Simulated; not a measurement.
# Tm2Pb6, PBE: a self-consistent calculation at fixed positions

Program: an electronic-structure code (development build), plane waves with its own PAW datasets. The cell is a known structure type with other elements put in, then strained and with its atoms displaced. It was generated, and needn't be a real material.

## Input

Lengths are in Å, energies in eV and positions fractional. Keys for the starting density, mixing and convergence are left out.

```yaml
crystal:
  lattice:
    - [4.553708, -0.077944, 0.080956]
    - [2.47663, -11.752619, 0.08433]
    - [-0.078492, 0.016588, -4.282199]
  atoms:
    - { symbol: Tm, position: [0.350173, 0.156009, 0.765973] }
    - { symbol: Tm, position: [0.498347, 0.83827, 0.224722] }
    - { symbol: Pb, position: [0.03338, 0.941215, 0.800519] }
    - { symbol: Pb, position: [0.952512, 0.079093, 0.250929] }
    - { symbol: Pb, position: [0.826375, 0.37335, 0.716714] }
    - { symbol: Pb, position: [0.236892, 0.62065, 0.235149] }
    - { symbol: Pb, position: [0.633972, 0.61212, 0.681477] }
    - { symbol: Pb, position: [0.310752, 0.398672, 0.255312] }
kpoints:
  mp_grid: { grid: [4, 2, 4], shift: [0.5, 0.5, 0.5] }
magnetization:
  spin_polarized: false
scf:
  occupations: { method: fermi_dirac }
  lower_state_search: "off"
hamiltonian:
  pseudopotentials: { kind: paw }
  xc: pbe
basis:
  ecutwfc: 420
```

## Result

- Free energy: -97258.8315 eV per cell, -12157.3539 eV per atom (its zero depends on the PAW datasets)
- Energy extrapolated to zero smearing: -97258.4390 eV per cell
- Valence electrons: 130
- k-points at the start of the run: 16
- Spin: not polarised

Electrons near each atom are the smooth valence density's integral over a sphere (radii in Å: Tm 1.40, Pb 1.40). The spheres may overlap, only waves up to 11 Å⁻¹ are summed, and the values aren't ionic charges.

| Atom | Electrons |
|---|---|
| Tm 1 | 20.87 |
| Tm 2 | 20.88 |
| Pb 3 | 12.35 |
| Pb 4 | 12.34 |
| Pb 5 | 12.16 |
| Pb 6 | 12.33 |
| Pb 7 | 12.24 |
| Pb 8 | 12.20 |

Long-wave Fourier components of the smooth valence density, as its integral over the cell times exp(-iG·r), in electrons:

| h k l | d, Å | Re | Im |
|---|---|---|---|
| 0 1 0 | 11.708 | 8.37 | -0.76 |
| 0 2 0 | 5.854 | 3.76 | -2.88 |
| 1 1 0 | 4.495 | -1.05 | -17.9 |
| 1 0 0 | 4.438 | -15.0 | -17.6 |
| 0 0 1 | 4.280 | 2.27 | -1.42 |
| 0 1 -1 | 4.029 | -14.8 | -0.42 |
| 0 1 1 | 4.011 | 33.4 | 3.83 |
| 1 2 0 | 3.990 | 9.73 | 2.34 |
| 0 3 0 | 3.903 | -9.42 | -2.96 |
| 1 -1 0 | 3.874 | 12.2 | 6.98 |
| 0 2 -1 | 3.466 | -17.3 | 2.87 |
| 0 2 1 | 3.444 | 16.3 | 3.89 |
| 1 3 0 | 3.320 | 29.8 | 9.34 |
| 1 -2 0 | 3.209 | 30.0 | 4.81 |

This state isn't known to be the ground state.
